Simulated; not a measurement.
# CH4, a composed functional: a self-consistent calculation at fixed positions

Program: an electronic-structure code (development build), plane waves with its own PAW datasets. The system is an isolated atom, molecule or cluster in a periodic box.

## Input

Lengths are in Å, energies in eV and positions fractional. Keys for the starting density, mixing and convergence are left out.

```yaml
crystal:
  lattice:
    - [11.064368, 0.0, 0.0]
    - [0.0, 11.406181, 0.0]
    - [0.0, 0.0, 10.565479]
  atoms:
    - { symbol: C, position: [0.494886237, 0.496775282, 0.503091344], spin: 1.0 }
    - { symbol: H, position: [0.425433058, 0.510389901, 0.433691826] }
    - { symbol: H, position: [0.468355912, 0.427142357, 0.566308174] }
    - { symbol: H, position: [0.510264152, 0.572857643, 0.556388114] }
    - { symbol: H, position: [0.574566942, 0.471380802, 0.453821842] }
kpoints:
  mp_grid: { grid: [1, 1, 1], shift: [0.0, 0.0, 0.0] }
magnetization:
  spin_polarized: true
scf:
  occupations: { method: fermi_dirac, width: 0.0712 }
hamiltonian:
  pseudopotentials: { kind: paw }
  xc: { exchange: r2scan, correlation: pbe }
basis:
  ecutwfc: 500
total_charge: 1
```

## Result

- Free energy: -304.9874 eV per cell, -60.9975 eV per atom (its zero depends on the PAW datasets)
- Energy extrapolated to zero smearing: -304.9874 eV per cell
- Valence electrons: 7
- k-points at the start of the run: 1
- Spin: collinear
- Total spin moment of the cell: about 1.0 μB

Electrons near each atom are the smooth valence density's integral over a sphere (radii in Å: C 1.06, H 0.66). The spheres may overlap, only waves up to 11 Å⁻¹ are summed, and the values aren't ionic charges. The spin moments are the program's own, from other spheres that don't overlap.

| Atom | Electrons | Spin moment, μB |
|---|---|---|
| C 1 | 4.51 | 0.11 |
| H 2 | 0.77 | 0.10 |
| H 3 | 0.79 | 0.08 |
| H 4 | 0.86 | 0.04 |
| H 5 | 0.82 | 0.07 |

Long-wave Fourier components of the smooth valence density, as its integral over the cell times exp(-iG·r), in electrons:

| h k l | d, Å | Re | Im |
|---|---|---|---|
| 0 1 0 | 11.406 | -6.65 | -0.15 |
| 1 0 0 | 11.064 | -6.61 | -0.21 |
| 0 0 1 | 10.566 | -6.56 | 0.13 |
| 1 1 0 | 7.942 | 6.24 | 0.33 |
| 1 -1 0 | 7.942 | 6.32 | 0.06 |
| 0 1 1 | 7.751 | 6.22 | 0.05 |
| 0 1 -1 | 7.751 | 6.25 | 0.23 |
| 1 0 1 | 7.641 | 6.22 | 0.01 |
| 1 0 -1 | 7.641 | 6.18 | 0.34 |
| 1 1 1 | 6.348 | -5.86 | -0.22 |
| 1 1 -1 | 6.348 | -5.86 | -0.37 |
| 1 -1 1 | 6.348 | -5.96 | 0.12 |
| 1 -1 -1 | 6.348 | -5.90 | -0.21 |
| 0 2 0 | 5.703 | 5.70 | 0.28 |

This state isn't known to be the ground state.
